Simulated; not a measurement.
# V2F6, PBEsol +U: a self-consistent calculation at fixed positions

Program: an electronic-structure code (development build), plane waves with its own PAW datasets. The cell is a known structure type with other elements put in, at an estimated volume. It was generated, and needn't be a real material.

## Input

Lengths are in Å, energies in eV and positions fractional. Keys for the starting density, mixing and convergence are left out.

```yaml
crystal:
  lattice:
    - [4.935602, 0.0, 0.0]
    - [-2.467801, 4.274357, 0.0]
    - [-2.467801, 1.424786, 4.263998]
  atoms:
    - { symbol: V, position: [0.0, 0.0, 0.0], spin: 2, spin_axis: [0.06773, -0.87206, -0.48468] }
    - { symbol: V, position: [0.5, 0.5, 0.5], spin: 2, spin_axis: [-0.71437, -0.54812, 0.43502] }
    - { symbol: F, position: [0.1424, 0.6425, 0.2499] }
    - { symbol: F, position: [0.3575, 0.25, 0.2499] }
    - { symbol: F, position: [0.75, 0.8576, 0.2499] }
    - { symbol: F, position: [0.8576, 0.3575, 0.7501] }
    - { symbol: F, position: [0.6425, 0.75, 0.7501] }
    - { symbol: F, position: [0.25, 0.1424, 0.7501] }
kpoints:
  mp_grid: { grid: [5, 5, 4], shift: [0.0, 0.0, 0.0] }
magnetization:
  noncollinear: true
  spin_orbit: false
scf:
  occupations: { method: cold, width: 0.2614 }
hamiltonian:
  pseudopotentials: { kind: paw }
  xc: pbesol
  hubbard:
    projectors: all-electron-ortho-atomic
    sites: [{ species: V, l: d, u_eff: 1.18 }]
basis:
  ecutwfc: 420
```

## Result

- Free energy: -10577.0577 eV per cell, -1322.1322 eV per atom (its zero depends on the PAW datasets)
- Energy extrapolated to zero smearing: -10577.0736 eV per cell
- Valence electrons: 68
- k-points at the start of the run: 51
- Spin: spinor wavefunctions
- Total spin moment of the cell: about (-1.5, -3.7, -0.3) μB

Electrons near each atom are the smooth valence density's integral over a sphere (radii in Å: V 1.40, F 0.96). The spheres may overlap, only waves up to 11 Å⁻¹ are summed, and the values aren't ionic charges. The spin moments are the program's own, under a smooth weight round each atom that overlaps its neighbours', so an atom can show some of a neighbour's spin and they needn't add up to the total.

| Atom | Electrons | Spin moment (x, y, z), μB |
|---|---|---|
| V 1 | 13.85 | -0.64, -1.57, -0.13 |
| V 2 | 13.84 | -0.64, -1.57, -0.13 |
| F 3 | 6.80 | -0.11, -0.27, -0.02 |
| F 4 | 6.80 | -0.11, -0.26, -0.02 |
| F 5 | 6.80 | -0.11, -0.26, -0.02 |
| F 6 | 6.80 | -0.11, -0.27, -0.02 |
| F 7 | 6.80 | -0.11, -0.26, -0.02 |
| F 8 | 6.80 | -0.11, -0.26, -0.02 |

Eigenvalues of the Hubbard occupation matrices (spin and orbital together):

- V 1 3d: 0.09 0.09 0.10 0.19 0.20 0.22 0.23 0.31 0.91 0.92
- V 2 3d: 0.09 0.09 0.10 0.19 0.20 0.22 0.23 0.32 0.91 0.92

Long-wave Fourier components of the smooth valence density, as its integral over the cell times exp(-iG·r), in electrons:

| h k l | d, Å | Re | Im |
|---|---|---|---|
| 0 0 1 | 4.264 | 0.02 | 0.00 |
| 0 1 0 | 4.054 | -0.03 | 0.00 |
| 1 0 0 | 4.054 | 0.04 | 0.00 |
| 0 1 1 | 3.554 | 24.8 | 0.00 |
| 1 0 -1 | 3.554 | 24.8 | 0.00 |
| 1 -1 0 | 3.554 | 24.8 | 0.00 |
| 1 0 1 | 2.561 | 9.12 | 0.00 |
| 1 -1 -2 | 2.561 | 9.11 | 0.00 |
| 0 1 -1 | 2.561 | 9.12 | 0.00 |
| 1 1 0 | 2.468 | 1.20 | 0.00 |
| 1 -2 -1 | 2.468 | 1.20 | 0.00 |
| 2 -1 -1 | 2.468 | 1.20 | 0.00 |
| 0 1 2 | 2.195 | -0.03 | 0.00 |
| 1 0 -2 | 2.195 | 0.04 | 0.00 |

This state isn't known to be the ground state.
